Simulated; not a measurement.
# PdRb2Sb6, a composed functional: a self-consistent calculation at fixed positions

Program: an electronic-structure code (development build), plane waves with its own PAW datasets. The cell is a known structure type with other elements put in, then strained and with its atoms displaced. It was generated, and needn't be a real material.

## Input

Lengths are in Å, energies in eV and positions fractional. Keys for the starting density, mixing and convergence are left out.

```yaml
crystal:
  lattice:
    - [0.109353, 5.243408, 5.046123]
    - [4.612731, 0.228932, 4.926544]
    - [4.967216, 5.478313, -0.125553]
  atoms:
    - { symbol: Pd, position: [0.02515, 0.035472, 0.950871] }
    - { symbol: Rb, position: [0.237225, 0.217852, 0.230687] }
    - { symbol: Rb, position: [0.760613, 0.718103, 0.77355] }
    - { symbol: Sb, position: [0.755122, 0.267753, 0.282905] }
    - { symbol: Sb, position: [0.234431, 0.747207, 0.248706] }
    - { symbol: Sb, position: [0.213309, 0.7205, 0.800169] }
    - { symbol: Sb, position: [0.733058, 0.237264, 0.724898] }
    - { symbol: Sb, position: [0.358481, 0.221512, 0.715862] }
    - { symbol: Sb, position: [0.755913, 0.734532, 0.275495] }
kpoints:
  mp_grid: { grid: [2, 2, 2], shift: [0, 0, 0] }
magnetization:
  spin_polarized: false
scf:
  occupations: { method: methfessel_paxton, width: 0.0556 }
hamiltonian:
  pseudopotentials: { kind: paw }
  xc: { preset: r2scan0, exx: 0.284 }
basis:
  ecutwfc: 500
```

## Result

The hybrid ran on the mesh above. Its free energy and density were then corrected to a 3×4×3 mesh, by adding the change that an r2SCAN run showed between the two meshes.

- Free energy: -52532.1266 eV per cell, -5836.9030 eV per atom (its zero depends on the PAW datasets)
- Valence electrons: 126
- k-points at the start of the run: 8
- Spin: not polarised

Electrons near each atom are the smooth valence density's integral over a sphere (radii in Å: Pd 1.40, Rb 1.40, Sb 1.40). The spheres may overlap, only waves up to 11 Å⁻¹ are summed, and the values aren't ionic charges.

| Atom | Electrons |
|---|---|
| Pd 1 | 17.72 |
| Rb 2 | 7.58 |
| Rb 3 | 7.57 |
| Sb 4 | 13.03 |
| Sb 5 | 13.01 |
| Sb 6 | 13.22 |
| Sb 7 | 13.07 |
| Sb 8 | 13.09 |
| Sb 9 | 12.97 |

Long-wave Fourier components of the smooth valence density, as its integral over the cell times exp(-iG·r), in electrons:

| h k l | d, Å | Re | Im |
|---|---|---|---|
| 0 0 1 | 6.050 | 11.8 | 4.15 |
| 1 1 1 | 5.839 | 2.31 | -1.19 |
| 1 0 0 | 5.680 | 12.3 | 0.59 |
| 0 1 0 | 5.489 | 13.3 | -3.27 |
| 1 0 1 | 5.229 | 25.2 | -13.9 |
| 1 1 0 | 5.044 | 25.6 | 3.50 |
| 0 1 1 | 4.716 | 25.6 | 10.9 |
| 1 1 2 | 3.676 | 4.87 | 2.84 |
| 2 1 1 | 3.635 | 6.59 | 1.57 |
| 0 1 -1 | 3.626 | 0.00 | -0.27 |
| 1 0 -1 | 3.534 | 6.95 | -5.66 |
| 1 2 1 | 3.362 | 1.82 | 7.87 |
| 1 -1 0 | 3.350 | -0.86 | -11.8 |
| 1 0 2 | 3.214 | 9.53 | 6.87 |

This state isn't known to be the ground state.
